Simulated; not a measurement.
# B2ErCr3, BLYP: a self-consistent calculation at fixed positions

Program: an electronic-structure code (development build), plane waves with its own PAW datasets. The cell is a known structure type with other elements put in, at an estimated volume. It was generated, and needn't be a real material.

## Input

Lengths are in Å, energies in eV and positions fractional. Keys for the starting density, mixing and convergence are left out.

```yaml
crystal:
  lattice:
    - [5.29432396, 0.0, 0.0]
    - [-2.64716198, 4.58502304, 0.0]
    - [0.0, 0.0, 3.04940513]
  atoms:
    - { symbol: B, position: [0.3333, 0.6667, 0.0] }
    - { symbol: B, position: [0.6666, 0.3333, 0.0] }
    - { symbol: Er, position: [0.0, 0.0, 0.0] }
    - { symbol: Cr, position: [0.5, 0.0, 0.5] }
    - { symbol: Cr, position: [0.5, 0.5, 0.5] }
    - { symbol: Cr, position: [0.0, 0.5, 0.5] }
kpoints:
  mp_grid: { grid: [4, 4, 6], shift: [0.0, 0.0, 0.5] }
magnetization:
  spin_polarized: false
scf:
  occupations: { method: fermi_dirac, width: 0.0369 }
  lower_state_search: "off"
hamiltonian:
  pseudopotentials: { kind: paw }
  xc: blyp
basis:
  ecutwfc: 420
```

## Result

- Free energy: -22574.8861 eV per cell, -3762.4810 eV per atom (its zero depends on the PAW datasets)
- Energy extrapolated to zero smearing: -22574.8185 eV per cell
- Valence electrons: 70
- k-points at the start of the run: 21
- Spin: not polarised

Electrons near each atom are the smooth valence density's integral over a sphere (radii in Å: B 1.15, Er 1.40, Cr 1.40). The spheres may overlap, only waves up to 11 Å⁻¹ are summed, and the values aren't ionic charges.

| Atom | Electrons |
|---|---|
| B 1 | 3.10 |
| B 2 | 3.10 |
| Er 3 | 20.21 |
| Cr 4 | 13.87 |
| Cr 5 | 13.87 |
| Cr 6 | 13.87 |

Long-wave Fourier components of the smooth valence density, as its integral over the cell times exp(-iG·r), in electrons:

| h k l | d, Å | Re | Im |
|---|---|---|---|
| 0 1 0 | 4.585 | 4.15 | 0.00 |
| 1 0 0 | 4.585 | 4.15 | 0.00 |
| 1 -1 0 | 4.585 | 4.15 | 0.00 |
| 0 0 1 | 3.049 | -10.9 | 0.00 |
| 1 1 0 | 2.647 | 7.09 | 0.00 |
| 1 -2 0 | 2.647 | 7.09 | 0.00 |
| 2 -1 0 | 2.647 | 7.09 | 0.00 |
| 0 1 1 | 2.539 | 20.1 | 0.00 |
| 0 1 -1 | 2.539 | 20.1 | 0.00 |
| 1 0 1 | 2.539 | 20.1 | 0.00 |
| 1 0 -1 | 2.539 | 20.1 | 0.00 |
| 1 -1 1 | 2.539 | 20.1 | 0.00 |
| 1 -1 -1 | 2.539 | 20.1 | 0.00 |
| 0 2 0 | 2.292 | 33.5 | 0.00 |

This state isn't known to be the ground state.
